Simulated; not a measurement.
# Cl2O2Eu2, r2SCAN: a self-consistent calculation at fixed positions

Program: an electronic-structure code (development build), plane waves with its own PAW datasets. The cell is a known structure type with other elements put in, at an estimated volume. It was generated, and needn't be a real material.

## Input

Lengths are in Å, energies in eV and positions fractional. Keys for the starting density, mixing and convergence are left out.

```yaml
crystal:
  lattice:
    - [4.12522, 0.0, 0.0]
    - [0.0, 4.12522, 0.0]
    - [0.0, 0.0, 6.892099]
  atoms:
    - { symbol: Cl, position: [0.0, 0.5, 0.635] }
    - { symbol: Cl, position: [0.5, 0.0, 0.365] }
    - { symbol: O, position: [0.0, 0.0, 0.0] }
    - { symbol: O, position: [0.5, 0.5, 0.0] }
    - { symbol: Eu, position: [0.0, 0.5, 0.178] }
    - { symbol: Eu, position: [0.5, 0.0, 0.822] }
kpoints:
  mp_grid: { grid: [4, 4, 3], shift: [0.5, 0.5, 0.5] }
magnetization:
  spin_polarized: false
scf:
  occupations: { method: fermi_dirac, width: 0.0111 }
  lower_state_search: "off"
hamiltonian:
  pseudopotentials: { kind: paw }
  xc: r2scan
basis:
  ecutwfc: 500
```

## Result

- Free energy: -20861.8377 eV per cell, -3476.9729 eV per atom (its zero depends on the PAW datasets)
- Energy extrapolated to zero smearing: -20861.8325 eV per cell
- Valence electrons: 60
- k-points at the start of the run: 6
- Spin: not polarised

Electrons near each atom are the smooth valence density's integral over a sphere (radii in Å: Cl 1.28, O 0.95, Eu 1.40). The spheres may overlap, only waves up to 11 Å⁻¹ are summed, and the values aren't ionic charges.

| Atom | Electrons |
|---|---|
| Cl 1 | 6.23 |
| Cl 2 | 6.23 |
| O 3 | 5.65 |
| O 4 | 5.65 |
| Eu 5 | 14.57 |
| Eu 6 | 14.57 |

Long-wave Fourier components of the smooth valence density, as its integral over the cell times exp(-iG·r), in electrons:

| h k l | d, Å | Re | Im |
|---|---|---|---|
| 0 0 1 | 6.892 | 16.3 | 0.00 |
| 0 1 1 | 3.540 | 0.00 | 13.0 |
| 0 1 -1 | 3.540 | 0.00 | -13.0 |
| 1 0 1 | 3.540 | 0.00 | -13.0 |
| 1 0 -1 | 3.540 | 0.00 | 13.0 |
| 0 0 2 | 3.446 | -4.25 | 0.00 |
| 1 1 0 | 2.917 | -16.5 | 0.00 |
| 1 -1 0 | 2.917 | -16.5 | 0.00 |
| 1 1 1 | 2.686 | 4.83 | 0.00 |
| 1 1 -1 | 2.686 | 4.83 | 0.00 |
| 1 -1 1 | 2.686 | 4.83 | 0.00 |
| 1 -1 -1 | 2.686 | 4.83 | 0.00 |
| 0 1 2 | 2.645 | 0.00 | 19.0 |
| 0 1 -2 | 2.645 | 0.00 | -19.0 |

A later search on this cell and these settings reached a state 295 meV per atom lower, so the state above isn't the ground state.
